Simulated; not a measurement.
# I2CH2, Hartree-Fock: a self-consistent calculation at fixed positions

Program: an electronic-structure code (development build), plane waves with its own PAW datasets. The cell matches entry 2100677 of the Crystallography Open Database, at 0.996 times its volume per atom.

## Input

Lengths are in Å, energies in eV and positions fractional. Keys for the starting density, mixing and convergence are left out.

```yaml
crystal:
  lattice:
    - [-3.651536, 0.0, 2.370093]
    - [3.651536, 0.0, 2.370093]
    - [0.0, 6.528304, 2.370093]
  atoms:
    - { symbol: I, position: [0.10695, 0.10695, 0.272] }
    - { symbol: I, position: [0.37895, 0.37895, 0.728] }
    - { symbol: C, position: [0.99625, 0.99625, 0.0] }
    - { symbol: H, position: [0.76067, 0.98633, 0.0] }
    - { symbol: H, position: [0.98633, 0.76067, 0.0] }
kpoints:
  mp_grid: { grid: [3, 3, 2], shift: [0, 0, 0] }
magnetization:
  spin_polarized: false
scf:
  occupations: { method: fermi_dirac, width: 0.014 }
hamiltonian:
  pseudopotentials: { kind: paw }
  xc: hf
basis:
  ecutwfc: 420
```

## Result

The hybrid ran on the mesh above. Its free energy and density were then corrected to a 5×5×3 mesh, by adding the change that a PBE run showed between the two meshes.

- Free energy: -15176.5472 eV per cell, -3035.3094 eV per atom (its zero depends on the PAW datasets)
- Valence electrons: 40
- k-points at the start of the run: 8
- Spin: not polarised

Electrons near each atom are the smooth valence density's integral over a sphere (radii in Å: I 1.40, C 1.06, H 0.66). The spheres may overlap, only waves up to 11 Å⁻¹ are summed, and the values aren't ionic charges.

| Atom | Electrons |
|---|---|
| I 1 | 15.12 |
| I 2 | 15.12 |
| C 3 | 4.36 |
| H 4 | 1.00 |
| H 5 | 1.00 |

Long-wave Fourier components of the smooth valence density, as its integral over the cell times exp(-iG·r), in electrons:

| h k l | d, Å | Re | Im |
|---|---|---|---|
| 0 0 1 | 6.528 | 1.12 | 0.00 |
| 0 1 0 | 3.804 | 4.24 | -14.8 |
| 0 1 1 | 3.804 | 4.24 | -14.8 |
| 1 0 0 | 3.804 | 4.24 | -14.8 |
| 1 0 1 | 3.804 | 4.24 | -14.8 |
| 1 -1 0 | 3.651 | 26.1 | 0.00 |
| 0 0 2 | 3.264 | -17.2 | 0.00 |
| 1 -1 1 | 3.187 | -0.08 | 0.00 |
| 1 -1 -1 | 3.187 | -0.08 | 0.00 |
| 0 1 2 | 2.936 | 2.14 | 17.4 |
| 0 1 -1 | 2.936 | 2.14 | 17.4 |
| 1 0 2 | 2.936 | 2.14 | 17.4 |
| 1 0 -1 | 2.936 | 2.14 | 17.4 |
| 1 -1 2 | 2.434 | -13.8 | 0.00 |

This state isn't known to be the ground state.
